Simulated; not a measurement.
# Sc5Al2Fe, r2SCAN: a self-consistent calculation at fixed positions

Program: an electronic-structure code (development build), plane waves with its own PAW datasets. The cell is a crystal's, with a point defect. It was generated, and needn't be a real material.

## Input

Lengths are in Å, energies in eV and positions fractional. Keys for the starting density, mixing and convergence are left out.

```yaml
crystal:
  lattice:
    - [8.74689, 0.173558, -0.194217]
    - [-4.22314, 7.0194, 0.158485]
    - [-0.082395, 0.030066, 3.568871]
  atoms:
    - { symbol: Sc, position: [0.269471, 0.998071, 0.506389] }
    - { symbol: Sc, position: [0.754371, 0.746109, 0.509874] }
    - { symbol: Al, position: [0.342416, 0.676728, 0.499562] }
    - { symbol: Al, position: [0.669563, 0.342157, 0.486286] }
    - { symbol: Fe, position: [0.994624, 0.997898, 0.030038] }
    - { symbol: Sc, position: [0.605359, 0.009547, 0.062995] }
    - { symbol: Sc, position: [0.411912, 0.399201, 0.018115] }
    - { symbol: Sc, position: [0.998011, 0.607844, 0.018377] }
kpoints:
  mp_grid: { grid: [3, 3, 5], shift: [0.0, 0.5, 0.0] }
magnetization:
  spin_polarized: false
scf:
  occupations: { method: fermi_dirac }
  lower_state_search: "off"
hamiltonian:
  pseudopotentials: { kind: paw }
  xc: r2scan
basis:
  ecutwfc: 500
```

## Result

- Free energy: -16266.8602 eV per cell, -2033.3575 eV per atom (its zero depends on the PAW datasets)
- Energy extrapolated to zero smearing: -16266.6784 eV per cell
- Valence electrons: 77
- k-points at the start of the run: 23
- Spin: not polarised

Electrons near each atom are the smooth valence density's integral over a sphere (radii in Å: Sc 1.40, Al 1.40, Fe 1.40). The spheres may overlap, only waves up to 11 Å⁻¹ are summed, and the values aren't ionic charges.

| Atom | Electrons |
|---|---|
| Sc 1 | 9.32 |
| Sc 2 | 9.38 |
| Al 3 | 1.85 |
| Al 4 | 1.93 |
| Fe 5 | 15.21 |
| Sc 6 | 9.28 |
| Sc 7 | 9.27 |
| Sc 8 | 9.24 |

Long-wave Fourier components of the smooth valence density, as its integral over the cell times exp(-iG·r), in electrons:

| h k l | d, Å | Re | Im |
|---|---|---|---|
| 1 0 0 | 7.582 | 5.43 | 1.70 |
| 1 -1 0 | 7.306 | 15.4 | -11.5 |
| 0 1 0 | 7.101 | 16.6 | 9.96 |
| 2 -1 0 | 4.367 | -1.65 | -5.74 |
| 1 1 0 | 4.236 | -2.00 | 10.0 |
| 1 -2 0 | 4.091 | 2.98 | 1.45 |
| 2 0 0 | 3.791 | 9.90 | 2.81 |
| 2 -2 0 | 3.653 | 22.9 | 0.73 |
| 0 0 1 | 3.566 | 16.5 | -6.12 |
| 0 2 0 | 3.550 | 22.2 | -0.56 |
| 1 -1 -1 | 3.267 | 2.11 | 5.67 |
| 1 0 -1 | 3.264 | 7.99 | 1.04 |
| 0 1 1 | 3.210 | 1.21 | -9.77 |
| 1 0 1 | 3.190 | 10.1 | 0.40 |

This state isn't known to be the ground state.
